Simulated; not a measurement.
# Ba2F2Zn2Sb2, r2SCAN: a self-consistent calculation at fixed positions

Program: an electronic-structure code (development build), plane waves with its own PAW datasets. The cell is disordered. It was generated, and needn't be a real material.

## Input

Lengths are in Å, energies in eV and positions fractional. Keys for the starting density, mixing and convergence are left out.

```yaml
crystal:
  lattice:
    - [5.22106, 0.135654, 0.2637]
    - [0.014047, 5.85835, 0.211116]
    - [1.018255, -0.426818, 6.731688]
  atoms:
    - { symbol: Ba, position: [0.696455, 0.846844, 0.435732] }
    - { symbol: Ba, position: [0.311755, 0.75672, 0.022143] }
    - { symbol: F, position: [0.27998, 0.192816, 0.819825] }
    - { symbol: F, position: [0.263834, 0.450829, 0.668595] }
    - { symbol: Zn, position: [0.127182, 0.231171, 0.304343] }
    - { symbol: Zn, position: [0.851024, 0.997009, 0.858651] }
    - { symbol: Sb, position: [0.811204, 0.411471, 0.062503] }
    - { symbol: Sb, position: [0.706688, 0.357854, 0.662446] }
kpoints:
  mp_grid: { grid: [4, 3, 3], shift: [0.5, 0.0, 0.5] }
magnetization:
  spin_polarized: false
scf:
  occupations: { method: fermi_dirac }
  lower_state_search: "off"
hamiltonian:
  pseudopotentials: { kind: paw }
  xc: r2scan
basis:
  ecutwfc: 500
```

## Result

- Free energy: -33197.9100 eV per cell, -4149.7388 eV per atom (its zero depends on the PAW datasets)
- Energy extrapolated to zero smearing: -33197.8587 eV per cell
- Valence electrons: 88
- k-points at the start of the run: 18
- Spin: not polarised

Electrons near each atom are the smooth valence density's integral over a sphere (radii in Å: Ba 1.40, F 0.96, Zn 1.40, Sb 1.40). The spheres may overlap, only waves up to 11 Å⁻¹ are summed, and the values aren't ionic charges.

| Atom | Electrons |
|---|---|
| Ba 1 | 7.40 |
| Ba 2 | 7.40 |
| F 3 | 6.69 |
| F 4 | 6.68 |
| Zn 5 | 11.01 |
| Zn 6 | 11.17 |
| Sb 7 | 13.17 |
| Sb 8 | 13.02 |

Long-wave Fourier components of the smooth valence density, as its integral over the cell times exp(-iG·r), in electrons:

| h k l | d, Å | Re | Im |
|---|---|---|---|
| 0 0 1 | 6.684 | 8.80 | 12.3 |
| 0 1 0 | 5.856 | -6.42 | -22.4 |
| 1 0 0 | 5.123 | 8.42 | 11.3 |
| 1 0 1 | 4.522 | 0.57 | -5.04 |
| 0 1 -1 | 4.479 | -3.60 | 2.65 |
| 0 1 1 | 4.334 | 6.99 | 2.06 |
| 1 1 0 | 3.927 | 3.41 | -10.2 |
| 1 -1 0 | 3.789 | 4.69 | 6.40 |
| 1 0 -1 | 3.725 | 11.0 | 8.94 |
| 1 1 1 | 3.595 | -8.98 | 5.17 |
| 1 -1 1 | 3.563 | -5.08 | -2.65 |
| 0 0 2 | 3.342 | -6.11 | 0.13 |
| 1 1 -1 | 3.209 | 23.2 | -15.8 |
| 1 0 2 | 3.094 | 3.68 | 18.4 |

This state isn't known to be the ground state.
